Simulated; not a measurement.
# Yb2O2Zr2, a composed functional: a self-consistent calculation at fixed positions

Program: an electronic-structure code (development build), plane waves with its own PAW datasets. The cell is a known structure type with other elements put in, at an estimated volume. It was generated, and needn't be a real material.

## Input

Lengths are in Å, energies in eV and positions fractional. Keys for the starting density, mixing and convergence are left out.

```yaml
crystal:
  lattice:
    - [3.29107631, 0.0, 0.0]
    - [0.0, 3.29107631, 0.0]
    - [0.0, 0.0, 7.57120675]
  atoms:
    - { symbol: Yb, position: [0.0, 0.5, 0.12], spin: 1.0 }
    - { symbol: Yb, position: [0.5, 0.0, 0.88], spin: 1.0 }
    - { symbol: O, position: [0.0, 0.0, 0.0], spin: 0.0 }
    - { symbol: O, position: [0.5, 0.5, 0.0], spin: 0.0 }
    - { symbol: Zr, position: [0.0, 0.5, 0.675], spin: 0.0 }
    - { symbol: Zr, position: [0.5, 0.0, 0.325], spin: 0.0 }
kpoints:
  mp_grid: { grid: [3, 3, 1], shift: [0, 0, 0] }
magnetization:
  spin_polarized: true
scf:
  occupations: { method: gaussian, width: 0.2144 }
hamiltonian:
  pseudopotentials: { kind: paw }
  xc: { preset: r2scan0, exx: 0.069 }
basis:
  ecutwfc: 500
```

## Result

The hybrid ran on the mesh above. Its free energy and density were then corrected to a 6×6×3 mesh, by adding the change that an r2SCAN run showed between the two meshes.

- Free energy: -37127.0237 eV per cell, -6187.8373 eV per atom (its zero depends on the PAW datasets)
- Valence electrons: 84
- k-points at the start of the run: 3
- Spin: collinear, with every site's spin moment under 0.01 μB

Electrons near each atom are the smooth valence density's integral over a sphere (radii in Å: Yb 1.40, O 0.95, Zr 1.40). The spheres may overlap, only waves up to 11 Å⁻¹ are summed, and the values aren't ionic charges.

| Atom | Electrons |
|---|---|
| Yb 1 | 24.23 |
| Yb 2 | 24.23 |
| O 3 | 6.29 |
| O 4 | 6.29 |
| Zr 5 | 10.17 |
| Zr 6 | 10.17 |

Long-wave Fourier components of the smooth valence density, as its integral over the cell times exp(-iG·r), in electrons:

| h k l | d, Å | Re | Im |
|---|---|---|---|
| 0 0 1 | 7.571 | 34.3 | 0.00 |
| 0 0 2 | 3.786 | 3.57 | 0.00 |
| 0 1 1 | 3.018 | 0.00 | 12.3 |
| 0 1 -1 | 3.018 | 0.00 | -12.3 |
| 1 0 1 | 3.018 | 0.00 | -12.3 |
| 1 0 -1 | 3.018 | 0.00 | 12.3 |
| 0 0 3 | 2.524 | -1.10 | 0.00 |
| 0 1 2 | 2.484 | 0.00 | 36.4 |
| 0 1 -2 | 2.484 | 0.00 | -36.4 |
| 1 0 2 | 2.484 | 0.00 | -36.4 |
| 1 0 -2 | 2.484 | 0.00 | 36.4 |
| 1 1 0 | 2.327 | -28.1 | 0.00 |
| 1 -1 0 | 2.327 | -28.1 | 0.00 |
| 1 1 1 | 2.224 | -8.66 | 0.00 |

This state isn't known to be the ground state.
